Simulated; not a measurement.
# Na4H4, PBEsol: a self-consistent calculation at fixed positions

Program: an electronic-structure code (development build), plane waves with its own PAW datasets. The cell is strained, with displaced atoms. It was generated, and needn't be a real material.

## Input

Lengths are in Å, energies in eV and positions fractional. Keys for the starting density, mixing and convergence are left out.

```yaml
crystal:
  lattice:
    - [-2.413031, -0.033371, 2.399801]
    - [2.569872, -4.728178, 2.623385]
    - [2.485436, 4.577, 2.405464]
  atoms:
    - { symbol: Na, position: [0.001204, 0.998352, 0.015537] }
    - { symbol: Na, position: [0.003196, 0.515646, 0.489031] }
    - { symbol: Na, position: [0.497406, 0.009592, 0.49532] }
    - { symbol: Na, position: [0.478806, 0.499941, 0.000802] }
    - { symbol: H, position: [0.957972, 0.256956, 0.75111] }
    - { symbol: H, position: [0.981532, 0.751237, 0.246274] }
    - { symbol: H, position: [0.494651, 0.251395, 0.247182] }
    - { symbol: H, position: [0.488939, 0.754554, 0.766625] }
kpoints:
  mp_grid: { grid: [5, 3, 3], shift: [0.5, 0.5, 0.5] }
magnetization:
  spin_polarized: false
scf:
  occupations: { method: gaussian, width: 0.1696 }
  lower_state_search: "off"
hamiltonian:
  pseudopotentials: { kind: paw }
  xc: pbesol
basis:
  ecutwfc: 420
```

## Result

- Free energy: -5967.5202 eV per cell, -745.9400 eV per atom (its zero depends on the PAW datasets)
- Energy extrapolated to zero smearing: -5967.5202 eV per cell
- Valence electrons: 40
- k-points at the start of the run: 23
- Spin: not polarised

Electrons near each atom are the smooth valence density's integral over a sphere (radii in Å: Na 1.40, H 0.66). The spheres may overlap, only waves up to 11 Å⁻¹ are summed, and the values aren't ionic charges.

| Atom | Electrons |
|---|---|
| Na 1 | 8.30 |
| Na 2 | 8.28 |
| Na 3 | 8.28 |
| Na 4 | 8.30 |
| H 5 | 0.60 |
| H 6 | 0.62 |
| H 7 | 0.61 |
| H 8 | 0.61 |

Long-wave Fourier components of the smooth valence density, as its integral over the cell times exp(-iG·r), in electrons:

| h k l | d, Å | Re | Im |
|---|---|---|---|
| 0 1 0 | 5.780 | 0.01 | 0.38 |
| 0 0 1 | 5.538 | 0.15 | -1.58 |
| 0 1 -1 | 4.649 | -0.12 | 0.32 |
| 0 1 1 | 3.563 | -0.02 | -0.49 |
| 1 0 0 | 3.403 | 0.03 | -0.99 |
| 1 1 0 | 2.942 | 0.10 | 2.00 |
| 1 -1 0 | 2.923 | -0.20 | -0.31 |
| 1 0 -1 | 2.921 | 0.07 | 0.20 |
| 0 2 0 | 2.890 | 22.9 | -1.79 |
| 0 2 -1 | 2.889 | 0.23 | 3.49 |
| 1 0 1 | 2.878 | -0.14 | -1.57 |
| 0 1 -2 | 2.797 | 0.15 | 2.00 |
| 1 1 -1 | 2.772 | 22.6 | -0.48 |
| 0 0 2 | 2.769 | 22.6 | 0.05 |

This state isn't known to be the ground state.
